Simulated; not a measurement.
# S4Cu2Sc2, r2SCAN: a self-consistent calculation at fixed positions

Program: an electronic-structure code (development build), plane waves with its own PAW datasets. The cell matches entry 1527295 of the Crystallography Open Database, at 1.017 times its volume per atom.

## Input

Lengths are in Å, energies in eV and positions fractional. Keys for the starting density, mixing and convergence are left out.

```yaml
crystal:
  lattice:
    - [3.75406688, 0.0, 0.0]
    - [-3.75406688, 6.50222926, 0.0]
    - [0.0, 0.0, 6.13192077]
  atoms:
    - { symbol: S, position: [0.3333, 0.33335, 0.776] }
    - { symbol: S, position: [0.3333, 0.83335, 0.776] }
    - { symbol: S, position: [0.6667, 0.16665, 0.2542] }
    - { symbol: S, position: [0.6667, 0.66665, 0.2542] }
    - { symbol: Cu, position: [0.3333, 0.33335, 0.4126] }
    - { symbol: Cu, position: [0.3333, 0.83335, 0.4126] }
    - { symbol: Sc, position: [0.0, 0.0, 0.0] }
    - { symbol: Sc, position: [0.0, 0.5, 0.0] }
kpoints:
  mp_grid: { grid: [6, 3, 3], shift: [0.0, 0.5, 0.5] }
magnetization:
  spin_polarized: true
scf:
  occupations: { method: fermi_dirac, width: 0.0305 }
hamiltonian:
  pseudopotentials: { kind: paw }
  xc: r2scan
basis:
  ecutwfc: 500
```

## Result

- Free energy: -21178.8375 eV per cell, -2647.3547 eV per atom (its zero depends on the PAW datasets)
- Energy extrapolated to zero smearing: -21178.8375 eV per cell
- Valence electrons: 84
- k-points at the start of the run: 28
- Spin: collinear, with every site's spin moment under 0.01 μB

Electrons near each atom are the smooth valence density's integral over a sphere (radii in Å: S 1.32, Cu 1.40, Sc 1.40). The spheres may overlap, only waves up to 11 Å⁻¹ are summed, and the values aren't ionic charges.

| Atom | Electrons |
|---|---|
| S 1 | 5.50 |
| S 2 | 5.50 |
| S 3 | 5.52 |
| S 4 | 5.52 |
| Cu 5 | 18.70 |
| Cu 6 | 18.70 |
| Sc 7 | 9.48 |
| Sc 8 | 9.48 |

Long-wave Fourier components of the smooth valence density, as its integral over the cell times exp(-iG·r), in electrons:

| h k l | d, Å | Re | Im |
|---|---|---|---|
| 0 0 1 | 6.132 | -10.3 | -18.4 |
| 1 0 0 | 3.251 | -7.83 | -26.1 |
| 1 -2 0 | 3.251 | -7.86 | 26.1 |
| 0 2 0 | 3.251 | -7.83 | 26.1 |
| 0 0 2 | 3.066 | 15.5 | 28.3 |
| 1 0 1 | 2.872 | 19.3 | 27.8 |
| 1 0 -1 | 2.872 | 28.3 | 12.8 |
| 1 -2 1 | 2.872 | 28.3 | -12.8 |
| 1 -2 -1 | 2.872 | 19.3 | -27.8 |
| 0 2 1 | 2.872 | 28.3 | -12.8 |
| 0 2 -1 | 2.872 | 19.3 | -27.8 |
| 1 0 2 | 2.231 | 26.1 | -21.4 |
| 1 0 -2 | 2.231 | -13.8 | 1.61 |
| 1 -2 2 | 2.231 | -13.7 | -1.62 |

This state isn't known to be the ground state.
